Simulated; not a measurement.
# Pd2LaAl3, r2SCAN: a self-consistent calculation at fixed positions

Program: an electronic-structure code (development build), plane waves with its own PAW datasets. The cell is strained, with displaced atoms. It was generated, and needn't be a real material.

## Input

Lengths are in Å, energies in eV and positions fractional. Keys for the starting density, mixing and convergence are left out.

```yaml
crystal:
  lattice:
    - [5.593231, -0.030841, 0.002449]
    - [-2.823325, 4.910731, 0.054558]
    - [0.001879, 0.049427, 4.218029]
  atoms:
    - { symbol: Pd, position: [0.414254, 0.732175, 0.030664] }
    - { symbol: Pd, position: [0.614228, 0.380913, 0.00171] }
    - { symbol: La, position: [0.980751, 0.005607, 0.885393] }
    - { symbol: Al, position: [0.471105, 0.005948, 0.559571] }
    - { symbol: Al, position: [0.498506, 0.515478, 0.510974] }
    - { symbol: Al, position: [0.991007, 0.495781, 0.497138] }
kpoints:
  mp_grid: { grid: [4, 4, 4], shift: [0.0, 0.0, 0.0] }
magnetization:
  spin_polarized: false
scf:
  occupations: { method: methfessel_paxton, width: 0.0164 }
  lower_state_search: "off"
hamiltonian:
  pseudopotentials: { kind: paw }
  xc: r2scan
basis:
  ecutwfc: 500
```

## Result

- Free energy: -21861.0013 eV per cell, -3643.5002 eV per atom (its zero depends on the PAW datasets)
- Energy extrapolated to zero smearing: -21861.0012 eV per cell
- Valence electrons: 56
- k-points at the start of the run: 36
- Spin: not polarised

Electrons near each atom are the smooth valence density's integral over a sphere (radii in Å: Pd 1.40, La 1.40, Al 1.40). The spheres may overlap, only waves up to 11 Å⁻¹ are summed, and the values aren't ionic charges.

| Atom | Electrons |
|---|---|
| Pd 1 | 17.53 |
| Pd 2 | 17.51 |
| La 3 | 8.26 |
| Al 4 | 2.26 |
| Al 5 | 2.44 |
| Al 6 | 2.02 |

Long-wave Fourier components of the smooth valence density, as the integral over the cell of the density times exp(-iG·r), in electrons:

| h k l | d, Å | Re | Im |
|---|---|---|---|
| 0 1 0 | 4.894 | -7.29 | 4.56 |
| 1 -1 0 | 4.879 | 0.80 | -0.39 |
| 1 0 0 | 4.833 | -18.9 | 2.82 |
| 0 0 1 | 4.217 | 29.3 | 1.87 |
| 0 1 1 | 3.232 | -3.93 | 7.07 |
| 1 -1 -1 | 3.208 | -1.44 | -4.31 |
| 1 0 1 | 3.197 | -17.1 | 7.10 |
| 1 -1 1 | 3.174 | 1.73 | 2.96 |
| 0 1 -1 | 3.159 | -8.67 | 0.09 |
| 1 0 -1 | 3.158 | -14.2 | -2.26 |
| 1 -2 0 | 2.832 | 20.2 | 12.9 |
| 1 1 0 | 2.805 | 20.7 | -8.28 |
| 2 -1 0 | 2.796 | 18.2 | 3.73 |
| 0 2 0 | 2.447 | -5.90 | 7.31 |

This state isn't known to be the ground state.
